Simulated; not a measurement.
# CrF6Cs2Na, a composed functional: a self-consistent calculation at fixed positions

Program: an electronic-structure code (development build), plane waves with its own PAW datasets. The cell is a known structure type with other elements put in, at an estimated volume. It was generated, and needn't be a real material.

## Input

Lengths are in Å, energies in eV and positions fractional. Keys for the starting density, mixing and convergence are left out.

```yaml
crystal:
  lattice:
    - [0.0, 4.35845057, 4.35845057]
    - [4.35845057, 0.0, 4.35845057]
    - [4.35845057, 4.35845057, 0.0]
  atoms:
    - { symbol: Cr, position: [0.0, 0.0, 0.0] }
    - { symbol: F, position: [0.7716, 0.2284, 0.2284] }
    - { symbol: F, position: [0.2284, 0.7716, 0.2284] }
    - { symbol: F, position: [0.2284, 0.7716, 0.7716] }
    - { symbol: F, position: [0.7716, 0.2284, 0.7716] }
    - { symbol: F, position: [0.2284, 0.2284, 0.7716] }
    - { symbol: F, position: [0.7716, 0.7716, 0.2284] }
    - { symbol: Cs, position: [0.25, 0.25, 0.25] }
    - { symbol: Cs, position: [0.75, 0.75, 0.75] }
    - { symbol: Na, position: [0.5, 0.5, 0.5] }
kpoints:
  mp_grid: { grid: [4, 4, 4], shift: [0.0, 0.0, 0.0] }
magnetization:
  spin_polarized: false
scf:
  occupations: { method: fermi_dirac, width: 0.023 }
  lower_state_search: "off"
hamiltonian:
  pseudopotentials: { kind: paw }
  xc: { exchange: b88, correlation: pbe }
basis:
  ecutwfc: 420
```

## Result

- Free energy: -21128.2630 eV per cell, -2112.8263 eV per atom (its zero depends on the PAW datasets)
- Energy extrapolated to zero smearing: -21128.2208 eV per cell
- Valence electrons: 83
- k-points at the start of the run: 8
- Spin: not polarised

Electrons near each atom are the smooth valence density's integral over a sphere (radii in Å: Cr 1.40, F 0.96, Cs 1.40, Na 1.40). The spheres may overlap, only waves up to 11 Å⁻¹ are summed, and the values aren't ionic charges.

| Atom | Electrons |
|---|---|
| Cr 1 | 13.71 |
| F 2 | 6.70 |
| F 3 | 6.70 |
| F 4 | 6.70 |
| F 5 | 6.70 |
| F 6 | 6.70 |
| F 7 | 6.70 |
| Cs 8 | 6.73 |
| Cs 9 | 6.73 |
| Na 10 | 8.30 |

Long-wave Fourier components of the smooth valence density, as the integral over the cell of the density times exp(-iG·r), in electrons:

| h k l | d, Å | Re | Im |
|---|---|---|---|
| 0 0 1 | 5.033 | 9.17 | 0.00 |
| 0 1 0 | 5.033 | 9.17 | 0.00 |
| 1 0 0 | 5.033 | 9.17 | 0.00 |
| 1 1 1 | 5.033 | 9.17 | 0.00 |
| 0 1 1 | 4.359 | 21.3 | 0.00 |
| 1 0 1 | 4.359 | 21.3 | 0.00 |
| 1 1 0 | 4.359 | 21.3 | 0.00 |
| 0 1 -1 | 3.082 | 12.1 | 0.00 |
| 1 0 -1 | 3.082 | 12.1 | 0.00 |
| 1 1 2 | 3.082 | 12.1 | 0.00 |
| 1 2 1 | 3.082 | 12.1 | 0.00 |
| 1 -1 0 | 3.082 | 12.1 | 0.00 |
| 2 1 1 | 3.082 | 12.1 | 0.00 |
| 0 1 2 | 2.628 | 0.86 | 0.00 |

This state isn't known to be the ground state. Spin polarisation was switched off, and a magnetic state may lie much lower.
